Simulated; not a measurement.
# Au2Sb2, ωPBEh: a self-consistent calculation at fixed positions

Program: an electronic-structure code (development build), plane waves with its own PAW datasets. The cell is a known structure type with other elements put in, then strained and with its atoms displaced. It was generated, and needn't be a real material.

## Input

Lengths are in Å, energies in eV and positions fractional. Keys for the starting density, mixing and convergence are left out.

```yaml
crystal:
  lattice:
    - [2.133931, 3.641245, 0.00564]
    - [-2.032742, 3.582824, -0.021384]
    - [0.035805, -0.012044, 5.519086]
  atoms:
    - { symbol: Au, position: [0.011747, 0.970458, 0.033082] }
    - { symbol: Au, position: [0.011931, 0.033931, 0.47458] }
    - { symbol: Sb, position: [0.284014, 0.37755, 0.218787] }
    - { symbol: Sb, position: [0.582499, 0.659441, 0.74836] }
kpoints:
  mp_grid: { grid: [3, 3, 2], shift: [0, 0, 0] }
magnetization:
  spin_polarized: false
scf:
  occupations: { method: fermi_dirac }
hamiltonian:
  pseudopotentials: { kind: paw }
  xc: wpbeh
basis:
  ecutwfc: 420
```

## Result

The hybrid ran on the mesh above. Its free energy and density were then corrected to a 5×5×3 mesh, by adding the change that a PBE run showed between the two meshes.

- Free energy: -39250.1506 eV per cell, -9812.5377 eV per atom (its zero depends on the PAW datasets)
- Valence electrons: 68
- k-points at the start of the run: 10
- Spin: not polarised

Electrons near each atom are the smooth valence density's integral over a sphere (radii in Å: Au 1.40, Sb 1.40). The spheres may overlap, only waves up to 11 Å⁻¹ are summed, and the values aren't ionic charges.

| Atom | Electrons |
|---|---|
| Au 1 | 18.38 |
| Au 2 | 18.21 |
| Sb 3 | 13.40 |
| Sb 4 | 13.19 |

Long-wave Fourier components of the smooth valence density, as its integral over the cell times exp(-iG·r), in electrons:

| h k l | d, Å | Re | Im |
|---|---|---|---|
| 0 0 1 | 5.519 | 2.12 | -5.69 |
| 1 0 0 | 3.653 | 16.0 | -6.94 |
| 1 1 0 | 3.611 | 21.4 | -3.83 |
| 0 1 0 | 3.565 | 13.6 | 1.15 |
| 1 0 1 | 3.059 | -13.8 | -12.0 |
| 1 0 -1 | 3.033 | 12.9 | 8.47 |
| 1 1 -1 | 3.028 | -16.7 | 5.40 |
| 1 1 1 | 3.015 | 15.4 | 6.95 |
| 0 1 -1 | 3.013 | 12.3 | 6.10 |
| 0 1 1 | 2.976 | -14.6 | 0.58 |
| 0 0 2 | 2.759 | 4.37 | -4.30 |
| 1 0 2 | 2.212 | 19.8 | 1.35 |
| 1 1 -2 | 2.197 | 14.6 | -0.48 |
| 0 1 -2 | 2.196 | 23.2 | -2.64 |

This state isn't known to be the ground state.
